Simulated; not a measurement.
# O6Ho6Se3, r2SCAN +U: a self-consistent calculation at fixed positions

Program: an electronic-structure code (development build), plane waves with its own PAW datasets. The cell is a slab in vacuum. It was generated, and needn't be a real material.

## Input

Lengths are in Å, energies in eV and positions fractional. Keys for the starting density, mixing and convergence are left out.

```yaml
crystal:
  lattice:
    - [6.832458, 0.0, 0.0]
    - [0.089172, -3.858072, 0.0]
    - [0.0, 0.0, 26.02198695]
  atoms:
    - { symbol: O, position: [0.633811, 0.4253, 0.36883469] }
    - { symbol: O, position: [0.623237, 0.93019, 0.50023596] }
    - { symbol: O, position: [0.613747, 0.440166, 0.63081987] }
    - { symbol: O, position: [0.386916, 0.921782, 0.41468957] }
    - { symbol: O, position: [0.379015, 0.452136, 0.54236294] }
    - { symbol: O, position: [0.384015, 0.924364, 0.67007109] }
    - { symbol: Ho, position: [0.297476, 0.437742, 0.37542966] }
    - { symbol: Ho, position: [0.282773, 0.918992, 0.50052053] }
    - { symbol: Ho, position: [0.290806, 0.461473, 0.63215104] }
    - { symbol: Ho, position: [0.698212, 0.903632, 0.41456704] }
    - { symbol: Ho, position: [0.719591, 0.439857, 0.54618885] }
    - { symbol: Ho, position: [0.708825, 0.939143, 0.67335315] }
    - { symbol: Se, position: [0.992136, 0.917702, 0.32664685] }
    - { symbol: Se, position: [0.001162, 0.436783, 0.45658889] }
    - { symbol: Se, position: [0.018517, 0.941074, 0.58396346] }
kpoints:
  mp_grid: { grid: [3, 5, 1], shift: [0.0, 0.5, 0.0] }
magnetization:
  spin_polarized: false
scf:
  occupations: { method: gaussian, width: 0.0526 }
hamiltonian:
  pseudopotentials: { kind: paw }
  xc: r2scan
  hubbard:
    projectors: all-electron-ortho-atomic
    sites: [{ species: Ho, l: f, u_eff: 3.31 }]
efield:
  axis: 3
  dipole_correction: true
basis:
  ecutwfc: 500
```

## Result

- Free energy: -87832.2825 eV per cell, -5855.4855 eV per atom (its zero depends on the PAW datasets)
- Energy extrapolated to zero smearing: -87832.2728 eV per cell
- Valence electrons: 210
- k-points at the start of the run: 8
- Spin: not polarised

Electrons near each atom are the smooth valence density's integral over a sphere (radii in Å: O 0.95, Ho 1.40, Se 1.40). The spheres may overlap, only waves up to 11 Å⁻¹ are summed, and the values aren't ionic charges.

| Atom | Electrons |
|---|---|
| O 1 | 5.63 |
| O 2 | 5.70 |
| O 3 | 5.73 |
| O 4 | 5.77 |
| O 5 | 5.71 |
| O 6 | 5.70 |
| Ho 7 | 18.81 |
| Ho 8 | 18.86 |
| Ho 9 | 18.92 |
| Ho 10 | 18.94 |
| Ho 11 | 18.80 |
| Ho 12 | 18.90 |
| Se 13 | 14.78 |
| Se 14 | 15.20 |
| Se 15 | 15.23 |

Eigenvalues of the Hubbard occupation matrices (for one spin):

- Ho 7 4f: 0.03 0.08 1.00 1.00 1.00 1.00 1.00
- Ho 8 4f: 0.02 0.06 1.00 1.00 1.00 1.00 1.00
- Ho 9 4f: 0.03 0.08 1.00 1.00 1.00 1.00 1.00
- Ho 10 4f: 0.03 0.05 1.00 1.00 1.00 1.00 1.00
- Ho 11 4f: 0.02 0.08 1.00 1.00 1.00 1.00 1.00
- Ho 12 4f: 0.02 0.23 1.00 1.00 1.00 1.00 1.00

Long-wave Fourier components of the smooth valence density, as its integral over the cell times exp(-iG·r), in electrons:

| h k l | d, Å | Re | Im |
|---|---|---|---|
| 0 0 1 | 26.022 | -162 | 7.84 |
| 0 0 2 | 13.011 | 55.7 | -5.56 |
| 0 0 3 | 8.674 | 27.4 | -4.73 |
| 1 0 0 | 6.831 | -9.51 | -0.69 |
| 1 0 1 | 6.607 | 0.86 | -12.0 |
| 1 0 -1 | 6.607 | 14.3 | 17.2 |
| 0 0 4 | 6.505 | -41.8 | 10.9 |
| 1 0 2 | 6.048 | 2.40 | 5.02 |
| 1 0 -2 | 6.048 | -6.10 | -13.5 |
| 1 0 3 | 5.366 | -1.01 | 11.6 |
| 1 0 -3 | 5.366 | -10.1 | -11.2 |
| 0 0 5 | 5.204 | 7.50 | -3.98 |
| 1 0 4 | 4.711 | 1.36 | -16.3 |
| 1 0 -4 | 4.711 | 17.4 | 28.6 |

A later search on this cell and these settings reached a lower state, so the state above isn't the ground state.
